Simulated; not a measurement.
# Os2Mn2Tb, a composed functional: a self-consistent calculation at fixed positions

Program: an electronic-structure code (development build), plane waves with its own PAW datasets. The cell is a known structure type with other elements put in, then strained and with its atoms displaced. It was generated, and needn't be a real material.

## Input

Lengths are in Å, energies in eV and positions fractional. Keys for the starting density, mixing and convergence are left out.

```yaml
crystal:
  lattice:
    - [0.00414, 3.801, -0.004214]
    - [3.812311, 0.00414, -0.001506]
    - [1.910231, 1.908182, -5.113858]
  atoms:
    - { symbol: Os, position: [0.378603, 0.377634, 0.233451] }
    - { symbol: Os, position: [0.623646, 0.616088, 0.751977] }
    - { symbol: Mn, position: [0.746009, 0.245678, 0.501902] }
    - { symbol: Mn, position: [0.237477, 0.737269, 0.501847] }
    - { symbol: Tb, position: [0.997805, 0.994873, 0.006894] }
kpoints:
  mp_grid: { grid: [5, 5, 4], shift: [0.5, 0.0, 0.0] }
magnetization:
  spin_polarized: false
scf:
  occupations: { method: fermi_dirac, width: 0.102 }
  lower_state_search: "off"
hamiltonian:
  pseudopotentials: { kind: paw }
  xc: { exchange: { rpbe: 0.39, b88: 0.61 }, correlation: vwn5 }
basis:
  ecutwfc: 420
```

## Result

- Free energy: -40904.0965 eV per cell, -8180.8193 eV per atom (its zero depends on the PAW datasets)
- Energy extrapolated to zero smearing: -40903.7511 eV per cell
- Valence electrons: 81
- k-points at the start of the run: 51
- Spin: not polarised

Electrons near each atom are the smooth valence density's integral over a sphere (radii in Å: Os 1.40, Mn 1.40, Tb 1.40). The spheres may overlap, only waves up to 11 Å⁻¹ are summed, and the values aren't ionic charges.

| Atom | Electrons |
|---|---|
| Os 1 | 15.43 |
| Os 2 | 15.52 |
| Mn 3 | 15.59 |
| Mn 4 | 15.60 |
| Tb 5 | 17.16 |

Long-wave Fourier components of the smooth valence density, as its integral over the cell times exp(-iG·r), in electrons:

| h k l | d, Å | Re | Im |
|---|---|---|---|
| 0 0 1 | 5.111 | -9.01 | -0.31 |
| 0 1 1 | 3.573 | -1.57 | -1.13 |
| 0 1 0 | 3.571 | -3.04 | 0.08 |
| 1 0 1 | 3.565 | -3.14 | -1.02 |
| 1 0 0 | 3.560 | -1.49 | 0.32 |
| 1 1 1 | 2.695 | 7.41 | -0.86 |
| 1 -1 0 | 2.689 | 7.27 | -0.60 |
| 0 0 2 | 2.555 | 13.9 | -2.72 |
| 0 1 2 | 2.542 | 19.3 | 0.52 |
| 1 0 2 | 2.540 | 20.1 | 0.09 |
| 0 1 -1 | 2.539 | 20.2 | 0.54 |
| 1 0 -1 | 2.534 | 19.4 | 0.02 |
| 1 1 2 | 2.386 | 28.0 | 1.15 |
| 1 1 0 | 2.382 | 27.7 | 2.31 |

A later search on this cell and these settings reached a state 6.2 meV per atom lower, so the state above isn't the ground state.
